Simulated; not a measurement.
# S2In2, PBE: a self-consistent calculation at fixed positions

Program: an electronic-structure code (development build), plane waves with its own PAW datasets. The cell is a known structure type with other elements put in, at an estimated volume. It was generated, and needn't be a real material.

## Input

Lengths are in Å, energies in eV and positions fractional. Keys for the starting density, mixing and convergence are left out.

```yaml
crystal:
  lattice:
    - [1.910721, 3.309464, 0.0]
    - [-1.910721, 3.309464, 0.0]
    - [0.0, -2.206309, 7.945416]
  atoms:
    - { symbol: S, position: [0.6155, 0.6155, 0.8465] }
    - { symbol: In, position: [0.0, 0.0, 0.0] }
    - { symbol: S, position: [0.83, 0.83, 0.49] }
    - { symbol: In, position: [0.1122, 0.1122, 0.3366] }
kpoints:
  mp_grid: { grid: [6, 6, 3], shift: [0.5, 0.5, 0.0] }
magnetization:
  spin_polarized: false
scf:
  occupations: { method: fermi_dirac }
  lower_state_search: "off"
hamiltonian:
  pseudopotentials: { kind: paw }
  xc: pbe
basis:
  ecutwfc: 420
```

## Result

- Free energy: -13001.7767 eV per cell, -3250.4442 eV per atom (its zero depends on the PAW datasets)
- Energy extrapolated to zero smearing: -13001.7767 eV per cell
- Valence electrons: 38
- k-points at the start of the run: 33
- Spin: not polarised

Electrons near each atom are the smooth valence density's integral over a sphere (radii in Å: S 1.32, In 1.40). The spheres may overlap, only waves up to 11 Å⁻¹ are summed, and the values aren't ionic charges.

| Atom | Electrons |
|---|---|
| S 1 | 5.32 |
| In 2 | 11.56 |
| S 3 | 5.32 |
| In 4 | 11.56 |

Long-wave Fourier components of the smooth valence density, as the integral over the cell of the density times exp(-iG·r), in electrons:

| h k l | d, Å | Re | Im |
|---|---|---|---|
| 0 0 1 | 7.945 | 3.37 | -5.99 |
| 0 0 2 | 3.973 | 7.30 | 12.1 |
| 0 1 0 | 3.278 | 13.5 | -0.52 |
| 1 0 0 | 3.278 | 13.5 | -0.52 |
| 1 1 -1 | 3.278 | 13.5 | 0.52 |
| 0 1 -1 | 3.189 | 7.98 | 8.36 |
| 1 0 -1 | 3.189 | 7.98 | 8.36 |
| 1 1 0 | 3.189 | 7.98 | -8.36 |
| 1 1 -2 | 2.893 | -3.02 | 5.23 |
| 0 1 1 | 2.893 | -3.02 | -5.23 |
| 1 0 1 | 2.893 | -3.02 | -5.23 |
| 0 1 -2 | 2.719 | 3.68 | 0.33 |
| 1 0 -2 | 2.719 | 3.68 | 0.33 |
| 1 1 1 | 2.719 | 3.68 | -0.33 |

This state isn't known to be the ground state.
